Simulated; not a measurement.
# C4, r2SCAN: a self-consistent calculation at fixed positions

Program: an electronic-structure code (development build), plane waves with its own PAW datasets. The cell is a known structure type with other elements put in, at an estimated volume. It was generated, and needn't be a real material.

## Input

Lengths are in Å, energies in eV and positions fractional. Keys for the starting density, mixing and convergence are left out.

```yaml
crystal:
  lattice:
    - [-2.468769, 0.0, 0.0]
    - [0.0, -3.26683, 0.0]
    - [1.234385, 0.0, 3.915721]
  atoms:
    - { symbol: C, position: [0.098, 0.91, 0.196] }
    - { symbol: C, position: [0.598, 0.59, 0.196] }
    - { symbol: C, position: [0.902, 0.09, 0.804] }
    - { symbol: C, position: [0.402, 0.41, 0.804] }
kpoints:
  mp_grid: { grid: [8, 6, 5], shift: [0.5, 0.0, 0.5] }
magnetization:
  spin_polarized: false
scf:
  occupations: { method: gaussian, width: 0.0162 }
  lower_state_search: "off"
hamiltonian:
  pseudopotentials: { kind: paw }
  xc: r2scan
basis:
  ecutwfc: 500
```

## Result

- Free energy: -996.6199 eV per cell, -249.1550 eV per atom (its zero depends on the PAW datasets)
- Energy extrapolated to zero smearing: -996.6198 eV per cell
- Valence electrons: 16
- k-points at the start of the run: 80
- Spin: not polarised

Electrons near each atom are the smooth valence density's integral over a sphere (radii in Å: C 1.06). The spheres may overlap, only waves up to 11 Å⁻¹ are summed, and the values aren't ionic charges.

| Atom | Electrons |
|---|---|
| C 1 | 3.93 |
| C 2 | 3.93 |
| C 3 | 3.93 |
| C 4 | 3.93 |

Long-wave Fourier components of the smooth valence density, as its integral over the cell times exp(-iG·r), in electrons:

| h k l | d, Å | Re | Im |
|---|---|---|---|
| 0 0 1 | 3.916 | 3.73 | 0.00 |
| 0 1 1 | 2.509 | 3.59 | 0.00 |
| 0 1 -1 | 2.509 | -3.59 | 0.00 |
| 0 0 2 | 1.958 | -3.47 | 0.00 |
| 1 1 -1 | 1.910 | 2.84 | 0.00 |
| 1 -1 -1 | 1.910 | 2.84 | 0.00 |
| 1 1 0 | 1.910 | 2.84 | 0.00 |
| 1 -1 0 | 1.910 | 2.84 | 0.00 |
| 0 1 2 | 1.679 | 1.01 | 0.00 |
| 0 1 -2 | 1.679 | -1.01 | 0.00 |
| 0 2 0 | 1.633 | 0.93 | 0.00 |
| 1 1 1 | 1.572 | -0.30 | 0.00 |
| 1 -1 1 | 1.572 | -0.30 | 0.00 |
| 1 1 -2 | 1.572 | -0.30 | 0.00 |

This state isn't known to be the ground state.
